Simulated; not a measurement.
# Fe4Sb4Se4, PBE +U: a self-consistent calculation at fixed positions

Program: an electronic-structure code (development build), plane waves with its own PAW datasets. The cell is a known structure type with other elements put in, then strained and with its atoms displaced. It was generated, and needn't be a real material.

## Input

Lengths are in Å, energies in eV and positions fractional. Keys for the starting density, mixing and convergence are left out.

```yaml
crystal:
  lattice:
    - [6.195031, -0.111667, 0.070705]
    - [-0.110172, 5.95764, 0.081315]
    - [-2.229413, 0.118019, 5.664257]
  atoms:
    - { symbol: Fe, position: [0.280148, 0.984278, 0.294032] }
    - { symbol: Fe, position: [0.706827, 0.473403, 0.194432] }
    - { symbol: Fe, position: [0.728014, 0.013136, 0.71635] }
    - { symbol: Fe, position: [0.270364, 0.51486, 0.800215] }
    - { symbol: Sb, position: [0.149927, 0.133791, 0.868583] }
    - { symbol: Sb, position: [0.866937, 0.634546, 0.640752] }
    - { symbol: Sb, position: [0.857494, 0.86302, 0.120019] }
    - { symbol: Sb, position: [0.131304, 0.354561, 0.360149] }
    - { symbol: Se, position: [0.65152, 0.142583, 0.314311] }
    - { symbol: Se, position: [0.348262, 0.627828, 0.182374] }
    - { symbol: Se, position: [0.330869, 0.865389, 0.682432] }
    - { symbol: Se, position: [0.643288, 0.373619, 0.801806] }
kpoints:
  mp_grid: { grid: [3, 3, 3], shift: [0.5, 0.0, 0.5] }
magnetization:
  spin_polarized: false
scf:
  occupations: { method: fermi_dirac, width: 0.1217 }
  lower_state_search: "off"
hamiltonian:
  pseudopotentials: { kind: paw }
  xc: pbe
  hubbard:
    projectors: all-electron-ortho-atomic
    sites: [{ species: Fe, l: d, u_eff: 2.36 }]
basis:
  ecutwfc: 420
```

## Result

- Free energy: -65728.8651 eV per cell, -5477.4054 eV per atom (its zero depends on the PAW datasets)
- Energy extrapolated to zero smearing: -65728.8032 eV per cell
- Valence electrons: 188
- k-points at the start of the run: 14
- Spin: not polarised

Electrons near each atom are the smooth valence density's integral over a sphere (radii in Å: Fe 1.40, Sb 1.40, Se 1.40). The spheres may overlap, only waves up to 11 Å⁻¹ are summed, and the values aren't ionic charges.

| Atom | Electrons |
|---|---|
| Fe 1 | 16.19 |
| Fe 2 | 16.31 |
| Fe 3 | 16.15 |
| Fe 4 | 16.34 |
| Sb 5 | 13.35 |
| Sb 6 | 13.31 |
| Sb 7 | 13.28 |
| Sb 8 | 13.26 |
| Se 9 | 15.35 |
| Se 10 | 15.28 |
| Se 11 | 15.32 |
| Se 12 | 15.27 |

Eigenvalues of the Hubbard occupation matrices (for one spin):

- Fe 1 3d: 0.51 0.58 0.74 0.86 0.90
- Fe 2 3d: 0.54 0.56 0.74 0.86 0.89
- Fe 3 3d: 0.50 0.57 0.75 0.86 0.91
- Fe 4 3d: 0.53 0.56 0.74 0.87 0.90

Long-wave Fourier components of the smooth valence density, as its integral over the cell times exp(-iG·r), in electrons:

| h k l | d, Å | Re | Im |
|---|---|---|---|
| 0 1 0 | 5.953 | -0.78 | -1.59 |
| 1 0 0 | 5.789 | -10.1 | -1.82 |
| 0 0 1 | 5.688 | 3.14 | 1.46 |
| 1 0 -1 | 5.051 | -0.65 | -2.15 |
| 1 -1 0 | 4.201 | -8.98 | -2.68 |
| 0 1 1 | 4.171 | -12.1 | 1.16 |
| 1 1 0 | 4.101 | 13.4 | 0.96 |
| 0 1 -1 | 4.057 | -5.86 | 1.25 |
| 1 -1 -1 | 3.941 | 29.7 | 0.88 |
| 1 1 -1 | 3.768 | 29.2 | 3.55 |
| 1 0 1 | 3.486 | -0.97 | 3.25 |
| 2 0 -1 | 3.055 | -1.20 | 3.83 |
| 1 1 1 | 3.011 | 7.18 | 0.85 |
| 1 0 -2 | 3.010 | -4.29 | -0.32 |

This state isn't known to be the ground state.
